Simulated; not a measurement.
# Ba2F2Zn2Sb2Pd5I2Al, BLYP: a self-consistent calculation at fixed positions

Program: an electronic-structure code (development build), plane waves with its own PAW datasets. The cell is a stack of two films. It was generated, and needn't be a real material.

## Input

Lengths are in Å, energies in eV and positions fractional. Keys for the starting density, mixing and convergence are left out.

```yaml
crystal:
  lattice:
    - [4.258702, 0.014078, 0.031481]
    - [-1.049002, -10.087704, -0.048922]
    - [0.06711, 0.037918, 9.078444]
  atoms:
    - { symbol: Ba, position: [0.700935, 0.156742, 0.371327] }
    - { symbol: Ba, position: [0.160027, 0.460458, 0.122566] }
    - { symbol: F, position: [0.147777, 0.299901, 0.395686] }
    - { symbol: F, position: [0.649511, 0.295715, 0.13708] }
    - { symbol: Zn, position: [0.158326, 0.805437, 0.37768] }
    - { symbol: Zn, position: [0.68327, 0.817085, 0.121126] }
    - { symbol: Sb, position: [0.161935, 0.956627, 0.115249] }
    - { symbol: Sb, position: [0.640934, 0.628376, 0.384041] }
    - { symbol: Pd, position: [0.228534, 0.654315, 0.653045] }
    - { symbol: I, position: [0.090609, 0.321336, 0.556927] }
    - { symbol: I, position: [0.483414, 0.010169, 0.733971] }
    - { symbol: Pd, position: [0.701116, 0.502725, 0.615373] }
    - { symbol: Pd, position: [0.151647, 0.470994, 0.811396] }
    - { symbol: Pd, position: [0.846773, 0.837613, 0.682336] }
    - { symbol: Pd, position: [0.342743, 0.800988, 0.894624] }
    - { symbol: Al, position: [0.787929, 0.636689, 0.862499] }
kpoints:
  mp_grid: { grid: [4, 2, 2], shift: [0.0, 0.0, 0.0] }
magnetization:
  spin_polarized: false
scf:
  occupations: { method: fermi_dirac }
  lower_state_search: "off"
hamiltonian:
  pseudopotentials: { kind: paw }
  xc: blyp
basis:
  ecutwfc: 420
```

## Result

- Free energy: -83753.1352 eV per cell, -5234.5709 eV per atom (its zero depends on the PAW datasets)
- Energy extrapolated to zero smearing: -83753.0231 eV per cell
- Valence electrons: 215
- k-points at the start of the run: 12
- Spin: not polarised

Electrons near each atom are the smooth valence density's integral over a sphere (radii in Å: Ba 1.40, F 0.96, Zn 1.40, Sb 1.40, Pd 1.40, I 1.40, Al 1.40). The spheres may overlap, only waves up to 11 Å⁻¹ are summed, and the values aren't ionic charges.

| Atom | Electrons |
|---|---|
| Ba 1 | 7.50 |
| Ba 2 | 7.41 |
| F 3 | 7.32 |
| F 4 | 6.68 |
| Zn 5 | 11.11 |
| Zn 6 | 11.41 |
| Sb 7 | 13.25 |
| Sb 8 | 13.23 |
| Pd 9 | 17.53 |
| I 10 | 17.14 |
| I 11 | 15.21 |
| Pd 12 | 17.52 |
| Pd 13 | 17.54 |
| Pd 14 | 17.35 |
| Pd 15 | 17.44 |
| Al 16 | 2.17 |

Long-wave Fourier components of the smooth valence density, as its integral over the cell times exp(-iG·r), in electrons:

| h k l | d, Å | Re | Im |
|---|---|---|---|
| 0 1 0 | 10.084 | -17.3 | 41.8 |
| 0 0 1 | 9.078 | -25.0 | 34.7 |
| 0 1 -1 | 6.774 | 42.9 | 24.5 |
| 0 1 1 | 6.719 | 6.70 | -3.75 |
| 0 2 0 | 5.042 | -2.57 | 33.5 |
| 0 0 2 | 4.539 | -19.2 | -25.2 |
| 0 2 -1 | 4.423 | 13.4 | -3.28 |
| 0 2 1 | 4.392 | 8.28 | 43.6 |
| 1 0 0 | 4.234 | 5.78 | -18.5 |
| 0 1 -2 | 4.152 | -6.79 | -13.2 |
| 0 1 2 | 4.126 | -10.9 | -13.2 |
| 1 -1 0 | 4.062 | -16.2 | 12.2 |
| 1 0 1 | 3.858 | 1.83 | -13.2 |
| 1 0 -1 | 3.817 | -25.3 | -13.3 |

This state isn't known to be the ground state.
